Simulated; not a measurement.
# Be2Se2, r2SCAN: a self-consistent calculation at fixed positions

Program: an electronic-structure code (development build), plane waves with its own PAW datasets. The cell is strained, with displaced atoms. It was generated, and needn't be a real material.

## Input

Lengths are in Å, energies in eV and positions fractional. Keys for the starting density, mixing and convergence are left out.

```yaml
crystal:
  lattice:
    - [-2.538544, 5.103575, 2.381066]
    - [2.601527, -0.020781, 2.485611]
    - [2.634656, 2.626798, -0.053909]
  atoms:
    - { symbol: Be, position: [0.999467, 0.002345, 0.002191] }
    - { symbol: Be, position: [0.518234, 0.430147, 0.013247] }
    - { symbol: Se, position: [0.141878, 0.415185, 0.254219] }
    - { symbol: Se, position: [0.645058, 0.910535, 0.218759] }
kpoints:
  mp_grid: { grid: [3, 6, 6], shift: [0.5, 0.5, 0.0] }
magnetization:
  spin_polarized: false
scf:
  occupations: { method: fermi_dirac }
  lower_state_search: "off"
hamiltonian:
  pseudopotentials: { kind: paw }
  xc: r2scan
basis:
  ecutwfc: 500
```

## Result

- Free energy: -11145.9229 eV per cell, -2786.4807 eV per atom (its zero depends on the PAW datasets)
- Energy extrapolated to zero smearing: -11145.9229 eV per cell
- Valence electrons: 36
- k-points at the start of the run: 54
- Spin: not polarised

Electrons near each atom are the smooth valence density's integral over a sphere (radii in Å: Be 1.31, Se 1.40). The spheres may overlap, only waves up to 11 Å⁻¹ are summed, and the values aren't ionic charges.

| Atom | Electrons |
|---|---|
| Be 1 | 2.24 |
| Be 2 | 2.28 |
| Se 3 | 15.30 |
| Se 4 | 15.44 |

Long-wave Fourier components of the smooth valence density, as the integral over the cell of the density times exp(-iG·r), in electrons:

| h k l | d, Å | Re | Im |
|---|---|---|---|
| 1 0 0 | 5.780 | 0.26 | 0.32 |
| 1 0 1 | 3.174 | -1.55 | 1.80 |
| 0 1 1 | 3.132 | 2.32 | 1.44 |
| 0 1 0 | 3.048 | -0.06 | 0.02 |
| 0 0 1 | 3.021 | 2.95 | -21.9 |
| 1 -1 0 | 2.972 | -1.71 | 21.4 |
| 1 1 1 | 2.936 | 6.69 | 20.8 |
| 2 0 0 | 2.890 | -3.97 | -20.9 |
| 1 -1 -1 | 2.602 | -19.0 | -0.84 |
| 2 0 1 | 2.592 | -18.8 | 2.76 |
| 1 1 0 | 2.485 | -17.3 | 6.74 |
| 2 -1 0 | 2.366 | -0.37 | 0.58 |
| 1 0 -1 | 2.359 | -1.26 | 1.85 |
| 2 1 1 | 2.294 | 0.69 | -1.77 |

This state isn't known to be the ground state.
